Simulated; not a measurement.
# PdCe2Bi7, PBE: a self-consistent calculation at fixed positions

Program: an electronic-structure code (development build), plane waves with its own PAW datasets. The cell is a crystal's, with a point defect. It was generated, and needn't be a real material.

## Input

Lengths are in Å, energies in eV and positions fractional. Keys for the starting density, mixing and convergence are left out.

```yaml
crystal:
  lattice:
    - [4.935935, -0.14541, 0.000931]
    - [-0.14541, 4.841061, -0.059534]
    - [0.002444, -0.156228, 13.202722]
  atoms:
    - { symbol: Pd, position: [0.007518, 0.006835, 0.997334] }
    - { symbol: Ce, position: [0.956164, 0.996274, 0.320519] }
    - { symbol: Ce, position: [0.018303, 0.986516, 0.688203] }
    - { symbol: Bi, position: [0.523337, 0.031843, 0.500444] }
    - { symbol: Bi, position: [0.051166, 0.496387, 0.487917] }
    - { symbol: Bi, position: [0.474897, 0.962357, 0.097251] }
    - { symbol: Bi, position: [0.014442, 0.516952, 0.105234] }
    - { symbol: Bi, position: [0.947041, 0.453025, 0.86875] }
    - { symbol: Bi, position: [0.539427, 0.445556, 0.293719] }
    - { symbol: Bi, position: [0.48439, 0.502252, 0.706267] }
kpoints:
  mp_grid: { grid: [4, 4, 2], shift: [0.0, 0.5, 0.0] }
magnetization:
  spin_polarized: false
scf:
  occupations: { method: fermi_dirac }
  lower_state_search: "off"
hamiltonian:
  pseudopotentials: { kind: paw }
  xc: pbe
basis:
  ecutwfc: 420
```

## Result

- Free energy: -106902.5276 eV per cell, -10690.2528 eV per atom (its zero depends on the PAW datasets)
- Energy extrapolated to zero smearing: -106902.2467 eV per cell
- Valence electrons: 147
- k-points at the start of the run: 16
- Spin: not polarised

Electrons near each atom are the smooth valence density's integral over a sphere (radii in Å: Pd 1.40, Ce 1.40, Bi 1.40). The spheres may overlap, only waves up to 11 Å⁻¹ are summed, and the values aren't ionic charges.

| Atom | Electrons |
|---|---|
| Pd 1 | 17.30 |
| Ce 2 | 9.35 |
| Ce 3 | 9.28 |
| Bi 4 | 12.86 |
| Bi 5 | 12.87 |
| Bi 6 | 12.83 |
| Bi 7 | 12.86 |
| Bi 8 | 12.85 |
| Bi 9 | 12.87 |
| Bi 10 | 12.87 |

Long-wave Fourier components of the smooth valence density, as its integral over the cell times exp(-iG·r), in electrons:

| h k l | d, Å | Re | Im |
|---|---|---|---|
| 0 0 1 | 13.200 | 4.78 | -7.03 |
| 0 0 2 | 6.600 | 13.7 | -8.52 |
| 1 0 0 | 4.929 | 18.7 | 1.23 |
| 0 1 0 | 4.834 | -2.58 | -5.43 |
| 1 0 -1 | 4.619 | 20.1 | -6.33 |
| 1 0 1 | 4.617 | 23.9 | 7.08 |
| 0 1 -1 | 4.575 | 7.26 | 9.88 |
| 0 1 1 | 4.504 | 8.05 | -3.21 |
| 0 0 3 | 4.400 | 7.39 | -16.4 |
| 1 0 -2 | 3.951 | 28.9 | -16.8 |
| 1 0 2 | 3.948 | 11.0 | 6.33 |
| 0 1 -2 | 3.945 | 15.0 | 10.1 |
| 0 1 2 | 3.856 | 31.3 | -8.41 |
| 1 -1 0 | 3.559 | -4.42 | -0.92 |

This state isn't known to be the ground state.
